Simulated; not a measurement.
# Se4Tl2Fe2, revPBE: a self-consistent calculation at fixed positions

Program: an electronic-structure code (development build), plane waves with its own PAW datasets. The cell is strained, with displaced atoms. It was generated, and needn't be a real material.

## Input

Lengths are in Å, energies in eV and positions fractional. Keys for the starting density, mixing and convergence are left out.

```yaml
crystal:
  lattice:
    - [0.075328, 5.610277, 0.019906]
    - [6.096189, -2.722998, 0.058653]
    - [3.367012, 0.023322, -6.469077]
  atoms:
    - { symbol: Se, position: [0.571365, 0.087146, 0.710721] }
    - { symbol: Se, position: [0.455165, 0.918913, 0.267056] }
    - { symbol: Tl, position: [0.1912, 0.361972, 0.366668] }
    - { symbol: Tl, position: [0.826161, 0.613467, 0.644088] }
    - { symbol: Fe, position: [0.286329, 0.046186, 0.967125] }
    - { symbol: Fe, position: [0.778119, 0.003021, 0.997677] }
    - { symbol: Se, position: [0.208997, 0.364893, 0.905811] }
    - { symbol: Se, position: [0.8437, 0.668699, 0.103109] }
kpoints:
  mp_grid: { grid: [4, 4, 3], shift: [0.0, 0.5, 0.0] }
magnetization:
  spin_polarized: false
scf:
  occupations: { method: fermi_dirac }
  lower_state_search: "off"
hamiltonian:
  pseudopotentials: { kind: paw }
  xc: revpbe
total_charge: -2
basis:
  ecutwfc: 420
```

## Result

- Free energy: -53757.0302 eV per cell, -6719.6288 eV per atom (its zero depends on the PAW datasets)
- Energy extrapolated to zero smearing: -53756.9134 eV per cell
- Valence electrons: 124
- k-points at the start of the run: 24
- Spin: not polarised

Electrons near each atom are the smooth valence density's integral over a sphere (radii in Å: Se 1.40, Tl 1.40, Fe 1.40). The spheres may overlap, only waves up to 11 Å⁻¹ are summed, and the values aren't ionic charges.

| Atom | Electrons |
|---|---|
| Se 1 | 15.18 |
| Se 2 | 15.14 |
| Tl 3 | 11.21 |
| Tl 4 | 11.22 |
| Fe 5 | 16.01 |
| Fe 6 | 15.94 |
| Se 7 | 15.19 |
| Se 8 | 15.16 |

Long-wave Fourier components of the smooth valence density, as its integral over the cell times exp(-iG·r), in electrons:

| h k l | d, Å | Re | Im |
|---|---|---|---|
| 0 0 1 | 6.506 | 33.6 | 2.69 |
| 0 1 1 | 5.621 | 36.7 | -0.87 |
| 0 1 0 | 5.471 | 21.5 | -4.22 |
| 1 0 0 | 5.047 | -6.94 | 0.00 |
| 1 -1 0 | 4.938 | -3.00 | -0.21 |
| 1 0 1 | 4.447 | 1.36 | -2.89 |
| 1 -1 -1 | 4.403 | 7.25 | 0.81 |
| 1 0 -1 | 3.646 | 11.9 | -0.48 |
| 0 1 2 | 3.600 | 28.5 | -3.36 |
| 1 -1 1 | 3.588 | 18.9 | -0.73 |
| 0 1 -1 | 3.483 | 1.17 | -1.45 |
| 1 1 1 | 3.329 | -23.7 | 6.98 |
| 0 0 2 | 3.253 | 6.45 | 1.92 |
| 1 -2 -1 | 3.248 | -14.1 | -2.51 |

This state isn't known to be the ground state.
